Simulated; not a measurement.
# Ba2HoOsO6, r2SCAN: a self-consistent calculation at fixed positions

Program: an electronic-structure code (development build), plane waves with its own PAW datasets. The cell is a known structure type with other elements put in, then strained and with its atoms displaced. It was generated, and needn't be a real material. It carries a charge of +1 e.

## Input

Lengths are in Å, energies in eV and positions fractional. Keys for the starting density, mixing and convergence are left out.

```yaml
crystal:
  lattice:
    - [-0.052236, 4.246466, 4.237727]
    - [4.131193, -0.061559, 4.247051]
    - [4.080996, 4.205593, -0.011362]
  atoms:
    - { symbol: Ba, position: [0.264038, 0.254095, 0.240498] }
    - { symbol: Ba, position: [0.763489, 0.752453, 0.740791] }
    - { symbol: Ho, position: [0.517966, 0.499893, 0.488603] }
    - { symbol: Os, position: [0.996187, 0.995577, 0.003548] }
    - { symbol: O, position: [0.766273, 0.230465, 0.226274] }
    - { symbol: O, position: [0.229449, 0.777377, 0.222289] }
    - { symbol: O, position: [0.237568, 0.76405, 0.780822] }
    - { symbol: O, position: [0.785351, 0.217719, 0.761435] }
    - { symbol: O, position: [0.215308, 0.244257, 0.773023] }
    - { symbol: O, position: [0.756861, 0.771979, 0.229581] }
kpoints:
  mp_grid: { grid: [4, 4, 4], shift: [0.5, 0.0, 0.0] }
magnetization:
  spin_polarized: false
scf:
  occupations: { method: fermi_dirac }
  lower_state_search: standard
hamiltonian:
  pseudopotentials: { kind: paw }
  xc: r2scan
total_charge: 1
basis:
  ecutwfc: 500
```

## Result

- Free energy: -38088.3486 eV per cell, -3808.8349 eV per atom (its zero depends on the PAW datasets)
- Energy extrapolated to zero smearing: -38088.1300 eV per cell
- Valence electrons: 92
- k-points at the start of the run: 32
- Spin: not polarised

Electrons near each atom are the smooth valence density's integral over a sphere (radii in Å: Ba 1.40, Ho 1.40, Os 1.40, O 0.95). The spheres may overlap, only waves up to 11 Å⁻¹ are summed, and the values aren't ionic charges.

| Atom | Electrons |
|---|---|
| Ba 1 | 7.30 |
| Ba 2 | 7.30 |
| Ho 3 | 18.98 |
| Os 4 | 15.65 |
| O 5 | 5.74 |
| O 6 | 5.69 |
| O 7 | 5.72 |
| O 8 | 5.70 |
| O 9 | 5.66 |
| O 10 | 5.71 |

Long-wave Fourier components of the smooth valence density, as the integral over the cell of the density times exp(-iG·r), in electrons:

| h k l | d, Å | Re | Im |
|---|---|---|---|
| 0 1 0 | 4.909 | -0.76 | 0.31 |
| 1 0 0 | 4.895 | -0.44 | 2.23 |
| 0 0 1 | 4.831 | -0.11 | -1.45 |
| 1 1 1 | 4.814 | -0.65 | 1.04 |
| 1 0 1 | 4.256 | 27.6 | 0.09 |
| 1 1 0 | 4.248 | 27.3 | -0.69 |
| 0 1 1 | 4.131 | 27.4 | 0.94 |
| 0 1 -1 | 3.014 | 20.7 | -0.02 |
| 1 -1 0 | 3.001 | 20.7 | 0.02 |
| 2 1 1 | 2.999 | 20.4 | -3.58 |
| 1 0 -1 | 2.962 | 20.0 | -4.83 |
| 1 2 1 | 2.961 | 20.1 | 0.02 |
| 1 1 2 | 2.929 | 20.3 | 0.43 |
| 1 -1 1 | 2.580 | -7.45 | 0.42 |

This state isn't known to be the ground state. Spin polarisation was switched off, and a magnetic state may lie much lower.
